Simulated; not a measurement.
# Na6Cr2O6N2, a composed functional: a self-consistent calculation at fixed positions

Program: an electronic-structure code (development build), plane waves with its own PAW datasets. The cell is a known structure type with other elements put in, at an estimated volume. It was generated, and needn't be a real material.

## Input

Lengths are in Å, energies in eV and positions fractional. Keys for the starting density, mixing and convergence are left out.

```yaml
crystal:
  lattice:
    - [7.266492, 0.0, 0.0]
    - [0.0, 6.267215, 0.0]
    - [0.0, 0.0, 5.654312]
  atoms:
    - { symbol: Na, position: [0.244, 0.3277, 0.984] }
    - { symbol: Na, position: [0.256, 0.6723, 0.484] }
    - { symbol: Na, position: [0.756, 0.3277, 0.984] }
    - { symbol: Na, position: [0.744, 0.6723, 0.484] }
    - { symbol: Cr, position: [0.0, 0.8257, 0.0] }
    - { symbol: Cr, position: [0.5, 0.1743, 0.5] }
    - { symbol: O, position: [0.2056, 0.6902, 0.8975] }
    - { symbol: O, position: [0.2944, 0.3098, 0.3975] }
    - { symbol: O, position: [0.7944, 0.6902, 0.8975] }
    - { symbol: O, position: [0.7056, 0.3098, 0.3975] }
    - { symbol: Na, position: [0.5, 0.8386, 0.981] }
    - { symbol: Na, position: [0.0, 0.1614, 0.481] }
    - { symbol: "N", position: [0.5, 0.173, 0.8194] }
    - { symbol: "N", position: [0.0, 0.827, 0.3194] }
    - { symbol: O, position: [0.0, 0.101, 0.8975] }
    - { symbol: O, position: [0.5, 0.899, 0.3975] }
kpoints:
  mp_grid: { grid: [3, 3, 3], shift: [0.0, 0.0, 0.5] }
magnetization:
  spin_polarized: false
scf:
  occupations: { method: gaussian, width: 0.0188 }
  lower_state_search: "off"
hamiltonian:
  pseudopotentials: { kind: paw }
  xc: { exchange: b88, correlation: pbe }
basis:
  ecutwfc: 420
```

## Result

- Free energy: -19887.4691 eV per cell, -1242.9668 eV per atom (its zero depends on the PAW datasets)
- Energy extrapolated to zero smearing: -19887.4691 eV per cell
- Valence electrons: 128
- k-points at the start of the run: 8
- Spin: not polarised

Electrons near each atom are the smooth valence density's integral over a sphere (radii in Å: Na 1.40, Cr 1.40, O 0.95, N 1.02). The spheres may overlap, only waves up to 11 Å⁻¹ are summed, and the values aren't ionic charges.

| Atom | Electrons |
|---|---|
| Na 1 | 8.40 |
| Na 2 | 8.40 |
| Na 3 | 8.40 |
| Na 4 | 8.40 |
| Cr 5 | 14.74 |
| Cr 6 | 14.74 |
| O 7 | 5.61 |
| O 8 | 5.61 |
| O 9 | 5.61 |
| O 10 | 5.61 |
| Na 11 | 8.36 |
| Na 12 | 8.36 |
| N 13 | 4.70 |
| N 14 | 4.70 |
| O 15 | 5.60 |
| O 16 | 5.60 |

Long-wave Fourier components of the smooth valence density, as its integral over the cell times exp(-iG·r), in electrons:

| h k l | d, Å | Re | Im |
|---|---|---|---|
| 0 1 0 | 6.267 | 10.0 | 0.00 |
| 1 1 0 | 4.746 | 0.00 | 13.3 |
| 1 -1 0 | 4.746 | 0.00 | -13.3 |
| 1 0 1 | 4.463 | 18.2 | 0.42 |
| 1 0 -1 | 4.463 | 18.2 | -0.42 |
| 0 1 1 | 4.198 | -0.03 | 13.3 |
| 0 1 -1 | 4.198 | 0.03 | 13.3 |
| 1 1 1 | 3.635 | 4.60 | -0.69 |
| 1 1 -1 | 3.635 | 4.60 | 0.69 |
| 1 -1 1 | 3.635 | 4.60 | -0.69 |
| 1 -1 -1 | 3.635 | 4.60 | 0.69 |
| 2 0 0 | 3.633 | 6.94 | 0.00 |
| 2 1 0 | 3.143 | 45.3 | 0.00 |
| 2 -1 0 | 3.143 | 45.3 | 0.00 |

This state isn't known to be the ground state.
